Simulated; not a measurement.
# GdAlS2O8, r2SCAN: a self-consistent calculation at fixed positions

Program: an electronic-structure code (development build), plane waves with its own PAW datasets. The cell is a known structure type with other elements put in, then strained and with its atoms displaced. It was generated, and needn't be a real material.

## Input

Lengths are in Å, energies in eV and positions fractional. Keys for the starting density, mixing and convergence are left out.

```yaml
crystal:
  lattice:
    - [4.542694, -0.065945, -0.095498]
    - [-2.328457, 3.944952, -0.041786]
    - [-0.161531, -0.174873, 7.909016]
  atoms:
    - { symbol: Gd, position: [0.010848, 0.018419, 0.987502] }
    - { symbol: Al, position: [0.996892, 0.975807, 0.494425] }
    - { symbol: S, position: [0.303434, 0.648785, 0.232484] }
    - { symbol: S, position: [0.649339, 0.308083, 0.773845] }
    - { symbol: O, position: [0.332262, 0.680515, 0.025135] }
    - { symbol: O, position: [0.655162, 0.321974, 0.978825] }
    - { symbol: O, position: [0.356299, 0.366772, 0.311769] }
    - { symbol: O, position: [0.625491, 0.99535, 0.313189] }
    - { symbol: O, position: [0.043333, 0.681914, 0.328532] }
    - { symbol: O, position: [0.326655, 0.335374, 0.668271] }
    - { symbol: O, position: [0.969369, 0.63687, 0.68067] }
    - { symbol: O, position: [0.673718, 0.011956, 0.684183] }
kpoints:
  mp_grid: { grid: [5, 5, 3], shift: [0.0, 0.5, 0.0] }
magnetization:
  spin_polarized: false
scf:
  occupations: { method: fermi_dirac, width: 0.0184 }
  lower_state_search: standard
hamiltonian:
  pseudopotentials: { kind: paw }
  xc: r2scan
basis:
  ecutwfc: 500
```

## Result

- Free energy: -16235.5256 eV per cell, -1352.9605 eV per atom (its zero depends on the PAW datasets)
- Energy extrapolated to zero smearing: -16235.5234 eV per cell
- Valence electrons: 81
- k-points at the start of the run: 38
- Spin: not polarised

Electrons near each atom are the smooth valence density's integral over a sphere (radii in Å: Gd 1.40, Al 1.40, S 1.32, O 0.95). The spheres may overlap, only waves up to 11 Å⁻¹ are summed, and the values aren't ionic charges.

| Atom | Electrons |
|---|---|
| Gd 1 | 15.81 |
| Al 2 | 2.10 |
| S 3 | 8.51 |
| S 4 | 7.60 |
| O 5 | 5.75 |
| O 6 | 5.77 |
| O 7 | 5.82 |
| O 8 | 5.82 |
| O 9 | 5.96 |
| O 10 | 5.71 |
| O 11 | 5.74 |
| O 12 | 5.81 |

Long-wave Fourier components of the smooth valence density, as its integral over the cell times exp(-iG·r), in electrons:

| h k l | d, Å | Re | Im |
|---|---|---|---|
| 0 0 1 | 7.898 | 11.9 | 0.87 |
| 1 -1 0 | 3.978 | 2.68 | 0.55 |
| 0 0 2 | 3.949 | -2.64 | 1.48 |
| 0 1 0 | 3.908 | 4.69 | -1.67 |
| 1 0 0 | 3.874 | 3.58 | -2.30 |
| 1 -1 -1 | 3.572 | 0.24 | -1.62 |
| 0 1 -1 | 3.568 | 0.06 | -3.14 |
| 1 0 -1 | 3.562 | 14.7 | -2.61 |
| 1 -1 1 | 3.533 | 12.3 | 2.77 |
| 0 1 1 | 3.440 | 14.9 | -0.42 |
| 1 0 1 | 3.399 | -2.27 | 2.07 |
| 1 0 -2 | 2.850 | 10.7 | -1.50 |
| 0 1 -2 | 2.844 | 7.29 | -3.07 |
| 1 -1 -2 | 2.822 | 5.83 | -0.53 |

This state isn't known to be the ground state.
